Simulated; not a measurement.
# NaO3Fe2, a composed functional: a self-consistent calculation at fixed positions

Program: an electronic-structure code (development build), plane waves with its own PAW datasets. The cell is a slab in vacuum. It was generated, and needn't be a real material.

## Input

Lengths are in Å, energies in eV and positions fractional. Keys for the starting density, mixing and convergence are left out.

```yaml
crystal:
  lattice:
    - [3.017318, 0.0, 0.0]
    - [-0.008305, 7.693479, 0.0]
    - [0.0, 0.0, 18.94377384]
  atoms:
    - { symbol: Na, position: [0.557094, 0.51995, 0.54045877] }
    - { symbol: O, position: [0.538472, 0.645945, 0.44869624] }
    - { symbol: O, position: [0.039368, 0.312112, 0.5032642] }
    - { symbol: O, position: [0.613152, 0.011825, 0.55130377] }
    - { symbol: Fe, position: [0.508371, 0.168595, 0.45852753] }
    - { symbol: Fe, position: [0.139373, 0.826306, 0.50925236] }
kpoints:
  mp_grid: { grid: [6, 3, 1], shift: [0.5, 0.0, 0.0] }
magnetization:
  spin_polarized: false
scf:
  occupations: { method: fermi_dirac }
  lower_state_search: "off"
hamiltonian:
  pseudopotentials: { kind: paw }
  xc: { exchange: pbe, correlation: lyp }
efield:
  axis: 3
  dipole_correction: true
basis:
  ecutwfc: 420
```

## Result

- Free energy: -12145.7111 eV per cell, -2024.2852 eV per atom (its zero depends on the PAW datasets)
- Energy extrapolated to zero smearing: -12145.4734 eV per cell
- Valence electrons: 59
- k-points at the start of the run: 9
- Spin: not polarised

Electrons near each atom are the smooth valence density's integral over a sphere (radii in Å: Na 1.40, O 0.95, Fe 1.40). The spheres may overlap, only waves up to 11 Å⁻¹ are summed, and the values aren't ionic charges.

| Atom | Electrons |
|---|---|
| Na 1 | 8.63 |
| O 2 | 5.36 |
| O 3 | 5.47 |
| O 4 | 5.37 |
| Fe 5 | 15.22 |
| Fe 6 | 15.08 |

Long-wave Fourier components of the smooth valence density, as its integral over the cell times exp(-iG·r), in electrons:

| h k l | d, Å | Re | Im |
|---|---|---|---|
| 0 0 1 | 18.944 | -57.0 | -0.83 |
| 0 0 2 | 9.472 | 51.2 | 1.46 |
| 0 1 0 | 7.694 | 5.98 | 0.17 |
| 0 1 1 | 7.128 | -8.29 | -0.76 |
| 0 1 -1 | 7.128 | -3.27 | 0.15 |
| 0 0 3 | 6.315 | -42.7 | -1.74 |
| 0 1 2 | 5.972 | 10.1 | 1.71 |
| 0 1 -2 | 5.972 | 0.39 | -0.30 |
| 0 1 3 | 4.881 | -11.3 | -3.03 |
| 0 1 -3 | 4.881 | 2.39 | 0.36 |
| 0 0 4 | 4.736 | 32.6 | 1.62 |
| 0 1 4 | 4.033 | 12.1 | 4.67 |
| 0 1 -4 | 4.033 | -4.79 | -0.34 |
| 0 2 0 | 3.847 | -6.85 | -4.30 |

This state isn't known to be the ground state.
